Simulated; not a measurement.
# N4Al8C3, a composed functional: a self-consistent calculation at fixed positions

Program: an electronic-structure code (development build), plane waves with its own PAW datasets. The cell is a known structure type with other elements put in, at an estimated volume, with no exact symmetry. It was generated, and needn't be a real material.

## Input

Lengths are in Å, energies in eV and positions fractional. Keys for the starting density, mixing and convergence are left out.

```yaml
crystal:
  lattice:
    - [3.29485299, -0.00029451, -0.00099829]
    - [-1.64768191, 2.8529045, 0.00038693]
    - [-0.00553479, -1.90257681, 18.83027015]
  atoms:
    - { symbol: "N", position: [0.110665, 0.156122, 0.306494] }
    - { symbol: "N", position: [0.858232, 0.827018, 0.69965] }
    - { symbol: Al, position: [0.210975, 0.378781, 0.454931] }
    - { symbol: Al, position: [0.858655, 0.727902, 0.53977] }
    - { symbol: "N", position: [0.751406, 0.433569, 0.155841] }
    - { symbol: "N", position: [0.233628, 0.528994, 0.829325] }
    - { symbol: Al, position: [0.756165, 0.516823, 0.331001] }
    - { symbol: Al, position: [0.277558, 0.382452, 0.67257] }
    - { symbol: C, position: [0.809254, 0.67641, 0.427391] }
    - { symbol: C, position: [0.169373, 0.409402, 0.568637] }
    - { symbol: Al, position: [0.716419, 0.378172, 0.064641] }
    - { symbol: Al, position: [0.312495, 0.613987, 0.941637] }
    - { symbol: Al, position: [0.041227, 0.164619, 0.186136] }
    - { symbol: Al, position: [0.027771, 0.912268, 0.808844] }
    - { symbol: C, position: [0.979225, 0.028528, 0.993185] }
kpoints:
  mp_grid: { grid: [6, 6, 1], shift: [0.0, 0.5, 0.0] }
magnetization:
  spin_polarized: false
scf:
  occupations: { method: cold, width: 0.1933 }
  lower_state_search: "off"
hamiltonian:
  pseudopotentials: { kind: paw }
  xc: { exchange: { slater: 0.41, b88: 0.59 }, correlation: lda }
basis:
  ecutwfc: 420
```

## Result

- Free energy: -6589.1646 eV per cell, -439.2776 eV per atom (its zero depends on the PAW datasets)
- Energy extrapolated to zero smearing: -6589.1646 eV per cell
- Valence electrons: 56
- k-points at the start of the run: 18
- Spin: not polarised

Electrons near each atom are the smooth valence density's integral over a sphere (radii in Å: N 1.02, Al 1.40, C 1.06). The spheres may overlap, only waves up to 11 Å⁻¹ are summed, and the values aren't ionic charges.

| Atom | Electrons |
|---|---|
| N 1 | 4.95 |
| N 2 | 5.08 |
| Al 3 | 3.24 |
| Al 4 | 3.19 |
| N 5 | 5.18 |
| N 6 | 5.06 |
| Al 7 | 3.22 |
| Al 8 | 3.29 |
| C 9 | 4.22 |
| C 10 | 4.07 |
| Al 11 | 2.83 |
| Al 12 | 2.45 |
| Al 13 | 2.81 |
| Al 14 | 3.16 |
| C 15 | 3.82 |

Long-wave Fourier components of the smooth valence density, as its integral over the cell times exp(-iG·r), in electrons:

| h k l | d, Å | Re | Im |
|---|---|---|---|
| 0 0 1 | 18.830 | -2.22 | 0.27 |
| 0 0 2 | 9.415 | -1.71 | 0.31 |
| 0 0 3 | 6.277 | -0.17 | -1.94 |
| 0 0 4 | 4.707 | -0.48 | -0.44 |
| 0 0 5 | 3.766 | 1.30 | 2.62 |
| 0 0 6 | 3.138 | 8.97 | 2.08 |
| 1 -1 0 | 2.850 | 9.35 | 1.79 |
| 1 0 0 | 2.849 | 10.5 | 0.89 |
| 0 1 -1 | 2.849 | 7.36 | -1.23 |
| 1 -1 1 | 2.839 | -9.65 | 0.20 |
| 1 0 -1 | 2.839 | -4.97 | 0.29 |
| 0 1 0 | 2.838 | -4.95 | -0.30 |
| 1 -1 -1 | 2.797 | 2.43 | -0.22 |
| 0 1 -2 | 2.796 | 1.29 | -0.81 |

This state isn't known to be the ground state.
